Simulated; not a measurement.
# RhLiH2, PBE with spin-orbit coupling: a self-consistent calculation at fixed positions

Program: an electronic-structure code (development build), plane waves with its own PAW datasets. The cell is a known structure type with other elements put in, at an estimated volume. It was generated, and needn't be a real material.

## Input

Lengths are in Å, energies in eV and positions fractional. Keys for the starting density, mixing and convergence are left out.

```yaml
crystal:
  lattice:
    - [3.011896, 0.0, 0.0]
    - [-1.505948, 2.608382, 0.0]
    - [-1.505948, 0.869461, 4.753879]
  atoms:
    - { symbol: Rh, position: [0.0, 0.0, 0.0], spin: 1, spin_axis: [0.49654, 0.83367, 0.24175] }
    - { symbol: Li, position: [0.5, 0.5, 0.5] }
    - { symbol: H, position: [0.25, 0.75, 0.75] }
    - { symbol: H, position: [0.75, 0.25, 0.25] }
kpoints:
  mp_grid: { grid: [7, 7, 4], shift: [0.5, 0.5, 0.0] }
magnetization:
  noncollinear: true
  spin_orbit: true
scf:
  occupations: { method: fermi_dirac }
hamiltonian:
  pseudopotentials: { kind: paw_fr }
  xc: pbe
basis:
  ecutwfc: 420
```

## Result

- Free energy: -6641.5989 eV per cell, -1660.3997 eV per atom (its zero depends on the PAW datasets)
- Energy extrapolated to zero smearing: -6641.5647 eV per cell
- Valence electrons: 22
- k-points at the start of the run: 99
- Spin: spinor wavefunctions, with every site's spin moment under 0.01 μB

Electrons near each atom are the smooth valence density's integral over a sphere (radii in Å: Rh 1.40, Li 1.40, H 0.66). The spheres may overlap, only waves up to 11 Å⁻¹ are summed, and the values aren't ionic charges.

| Atom | Electrons |
|---|---|
| Rh 1 | 16.03 |
| Li 2 | 2.80 |
| H 3 | 0.59 |
| H 4 | 0.59 |

Long-wave Fourier components of the smooth valence density, as its integral over the cell times exp(-iG·r), in electrons:

| h k l | d, Å | Re | Im |
|---|---|---|---|
| 0 0 1 | 4.754 | 11.7 | 0.00 |
| 0 1 0 | 2.566 | 7.52 | 0.00 |
| 1 0 0 | 2.566 | 7.52 | 0.00 |
| 1 -1 -1 | 2.566 | 7.52 | 0.00 |
| 0 1 1 | 2.450 | 9.38 | 0.00 |
| 1 0 -1 | 2.450 | 9.38 | 0.00 |
| 1 -1 0 | 2.450 | 9.38 | 0.00 |
| 0 0 2 | 2.377 | 8.93 | 0.00 |
| 0 1 -1 | 2.105 | 9.58 | 0.00 |
| 1 0 1 | 2.105 | 9.58 | 0.00 |
| 1 -1 -2 | 2.105 | 9.58 | 0.00 |
| 0 1 2 | 1.925 | 4.82 | 0.00 |
| 1 0 -2 | 1.925 | 4.82 | 0.00 |
| 1 -1 1 | 1.925 | 4.82 | 0.00 |

This state isn't known to be the ground state.
